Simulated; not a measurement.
# POCH3, a composed functional: a self-consistent calculation at fixed positions

Program: an electronic-structure code (development build), plane waves with its own PAW datasets. The system is an isolated atom, molecule or cluster in a periodic box.

## Input

Lengths are in Å, energies in eV and positions fractional. Keys for the starting density, mixing and convergence are left out.

```yaml
crystal:
  lattice:
    - [14.776147, 0.0, 0.0]
    - [0.0, 13.106855, 0.0]
    - [0.0, 0.0, 13.198045]
  atoms:
    - { symbol: P, position: [0.472360891, 0.4311479, 0.446296412] }
    - { symbol: O, position: [0.38244021, 0.464423513, 0.532100326] }
    - { symbol: C, position: [0.564788061, 0.50874137, 0.464115926] }
    - { symbol: H, position: [0.401877828, 0.521234022, 0.571831061] }
    - { symbol: H, position: [0.56888901, 0.5688521, 0.499088061] }
    - { symbol: H, position: [0.61755979, 0.484167581, 0.428168939] }
kpoints:
  mp_grid: { grid: [1, 1, 1], shift: [0.0, 0.0, 0.0] }
magnetization:
  spin_polarized: false
scf:
  occupations: { method: fermi_dirac }
  lower_state_search: "off"
hamiltonian:
  pseudopotentials: { kind: paw }
  xc: { exchange: { b88: 0.25, slater: 0.75 }, correlation: lyp }
basis:
  ecutwfc: 420
```

## Result

- Free energy: -1560.6354 eV per cell, -260.1059 eV per atom (its zero depends on the PAW datasets)
- Energy extrapolated to zero smearing: -1560.6354 eV per cell
- Valence electrons: 18
- k-points at the start of the run: 1
- Spin: not polarised

Electrons near each atom are the smooth valence density's integral over a sphere (radii in Å: P 1.39, O 0.95, C 1.06, H 0.66). The spheres may overlap, only waves up to 11 Å⁻¹ are summed, and the values aren't ionic charges.

| Atom | Electrons |
|---|---|
| P 1 | 4.98 |
| O 2 | 5.79 |
| C 3 | 4.58 |
| H 4 | 1.07 |
| H 5 | 1.10 |
| H 6 | 1.01 |

Long-wave Fourier components of the smooth valence density, as its integral over the cell times exp(-iG·r), in electrons:

| h k l | d, Å | Re | Im |
|---|---|---|---|
| 1 0 0 | 14.776 | -15.1 | -2.84 |
| 0 0 1 | 13.198 | -16.8 | -1.29 |
| 0 1 0 | 13.107 | -16.7 | -2.75 |
| 1 0 1 | 9.843 | 15.3 | 4.11 |
| 1 0 -1 | 9.843 | 12.6 | 1.28 |
| 1 1 0 | 9.805 | 12.6 | 4.94 |
| 1 -1 0 | 9.805 | 15.3 | 0.31 |
| 0 1 1 | 9.300 | 15.3 | 3.58 |
| 0 1 -1 | 9.300 | 15.9 | 1.41 |
| 1 1 1 | 7.871 | -12.6 | -5.86 |
| 1 1 -1 | 7.871 | -10.7 | -3.32 |
| 1 -1 1 | 7.871 | -16.0 | -1.57 |
| 1 -1 -1 | 7.871 | -12.6 | 0.73 |
| 2 0 0 | 7.388 | 7.88 | 3.66 |

This state isn't known to be the ground state.
